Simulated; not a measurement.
# GaEu2Ir, PBEsol: a self-consistent calculation at fixed positions

Program: an electronic-structure code (development build), plane waves with its own PAW datasets. The cell is disordered. It was generated, and needn't be a real material.

## Input

Lengths are in Å, energies in eV and positions fractional. Keys for the starting density, mixing and convergence are left out.

```yaml
crystal:
  lattice:
    - [5.213898, 0.580096, 0.647564]
    - [0.54414, 4.07584, 0.092712]
    - [-0.033022, 1.03877, 5.210057]
  atoms:
    - { symbol: Ga, position: [0.833245, 0.022755, 0.80093] }
    - { symbol: Eu, position: [0.591126, 0.501724, 0.110148] }
    - { symbol: Eu, position: [0.015362, 0.800942, 0.338605] }
    - { symbol: Ir, position: [0.181207, 0.338911, 0.845906] }
kpoints:
  mp_grid: { grid: [4, 5, 4], shift: [0.5, 0.0, 0.5] }
magnetization:
  spin_polarized: false
scf:
  occupations: { method: methfessel_paxton, width: 0.0961 }
  lower_state_search: "off"
hamiltonian:
  pseudopotentials: { kind: paw }
  xc: pbesol
basis:
  ecutwfc: 420
```

## Result

- Free energy: -32856.6782 eV per cell, -8214.1695 eV per atom (its zero depends on the PAW datasets)
- Energy extrapolated to zero smearing: -32856.6702 eV per cell
- Valence electrons: 64
- k-points at the start of the run: 40
- Spin: not polarised

Electrons near each atom are the smooth valence density's integral over a sphere (radii in Å: Ga 1.40, Eu 1.40, Ir 1.40). The spheres may overlap, only waves up to 11 Å⁻¹ are summed, and the values aren't ionic charges.

| Atom | Electrons |
|---|---|
| Ga 1 | 12.12 |
| Eu 2 | 14.84 |
| Eu 3 | 14.82 |
| Ir 4 | 15.70 |

Long-wave Fourier components of the smooth valence density, as its integral over the cell times exp(-iG·r), in electrons:

| h k l | d, Å | Re | Im |
|---|---|---|---|
| 0 0 1 | 5.168 | 14.9 | 2.26 |
| 1 0 0 | 5.109 | 13.6 | 3.00 |
| 0 1 0 | 3.918 | -4.35 | -0.66 |
| 1 0 1 | 3.805 | -5.31 | 7.39 |
| 1 1 0 | 3.504 | 8.20 | 13.1 |
| 1 0 -1 | 3.483 | -11.7 | -3.22 |
| 0 1 1 | 3.454 | 7.45 | -2.94 |
| 1 1 1 | 3.270 | -3.58 | -18.5 |
| 0 1 -1 | 2.871 | -24.0 | -17.1 |
| 1 -1 0 | 2.824 | 17.9 | 2.29 |
| 1 1 -1 | 2.632 | 3.91 | 4.54 |
| 0 0 2 | 2.584 | -11.6 | 11.7 |
| 1 -1 -1 | 2.575 | 30.6 | 6.72 |
| 2 0 0 | 2.554 | 2.02 | -8.16 |

This state isn't known to be the ground state.
